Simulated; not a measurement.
# Pd4Pb2La4, a composed functional: a self-consistent calculation at fixed positions

Program: an electronic-structure code (development build), plane waves with its own PAW datasets. The cell is disordered. It was generated, and needn't be a real material.

## Input

Lengths are in Å, energies in eV and positions fractional. Keys for the starting density, mixing and convergence are left out.

```yaml
crystal:
  lattice:
    - [6.374254, 0.752188, -0.565983]
    - [-0.498177, 5.83121, -0.667986]
    - [0.529398, -0.832989, 7.155779]
  atoms:
    - { symbol: Pd, position: [0.104092, 0.10112, 0.776745] }
    - { symbol: Pd, position: [0.197938, 0.506618, 0.152095] }
    - { symbol: Pd, position: [0.701253, 0.680399, 0.791549] }
    - { symbol: Pd, position: [0.842337, 0.313884, 0.178003] }
    - { symbol: Pb, position: [0.97427, 0.908582, 0.269651] }
    - { symbol: Pb, position: [0.088573, 0.564836, 0.81284] }
    - { symbol: La, position: [0.287195, 0.273905, 0.465688] }
    - { symbol: La, position: [0.582192, 0.717474, 0.402716] }
    - { symbol: La, position: [0.371804, 0.920452, 0.046072] }
    - { symbol: La, position: [0.651346, 0.184156, 0.781507] }
kpoints:
  mp_grid: { grid: [3, 3, 3], shift: [0.0, 0.0, 0.5] }
magnetization:
  spin_polarized: false
scf:
  occupations: { method: fermi_dirac }
  lower_state_search: "off"
hamiltonian:
  pseudopotentials: { kind: paw }
  xc: { exchange: r2scan, correlation: pbesol }
basis:
  ecutwfc: 500
```

## Result

- Free energy: -76947.6424 eV per cell, -7694.7642 eV per atom (its zero depends on the PAW datasets)
- Energy extrapolated to zero smearing: -76947.5285 eV per cell
- Valence electrons: 144
- k-points at the start of the run: 14
- Spin: not polarised

Electrons near each atom are the smooth valence density's integral over a sphere (radii in Å: Pd 1.40, Pb 1.40, La 1.40). The spheres may overlap, only waves up to 11 Å⁻¹ are summed, and the values aren't ionic charges.

| Atom | Electrons |
|---|---|
| Pd 1 | 17.32 |
| Pd 2 | 17.45 |
| Pd 3 | 17.42 |
| Pd 4 | 17.25 |
| Pb 5 | 12.23 |
| Pb 6 | 12.31 |
| La 7 | 8.39 |
| La 8 | 8.32 |
| La 9 | 8.41 |
| La 10 | 8.29 |

Long-wave Fourier components of the smooth valence density, as its integral over the cell times exp(-iG·r), in electrons:

| h k l | d, Å | Re | Im |
|---|---|---|---|
| 0 0 1 | 7.024 | 21.4 | 2.17 |
| 1 0 0 | 6.437 | 24.0 | -3.93 |
| 0 1 0 | 5.725 | -9.50 | -1.68 |
| 0 1 -1 | 5.048 | -2.44 | -7.09 |
| 1 0 -1 | 4.790 | 15.2 | 1.97 |
| 1 0 1 | 4.702 | 5.78 | -7.66 |
| 1 1 0 | 4.357 | -7.22 | -11.4 |
| 1 -1 0 | 4.202 | 6.86 | 12.3 |
| 1 1 -1 | 4.063 | -10.5 | 14.7 |
| 0 1 1 | 4.006 | -12.7 | 7.28 |
| 1 -1 1 | 3.887 | -9.94 | 22.8 |
| 0 0 2 | 3.512 | -45.0 | 2.53 |
| 1 1 1 | 3.424 | 14.3 | -16.9 |
| 1 -1 -1 | 3.379 | -30.9 | -14.2 |

This state isn't known to be the ground state.
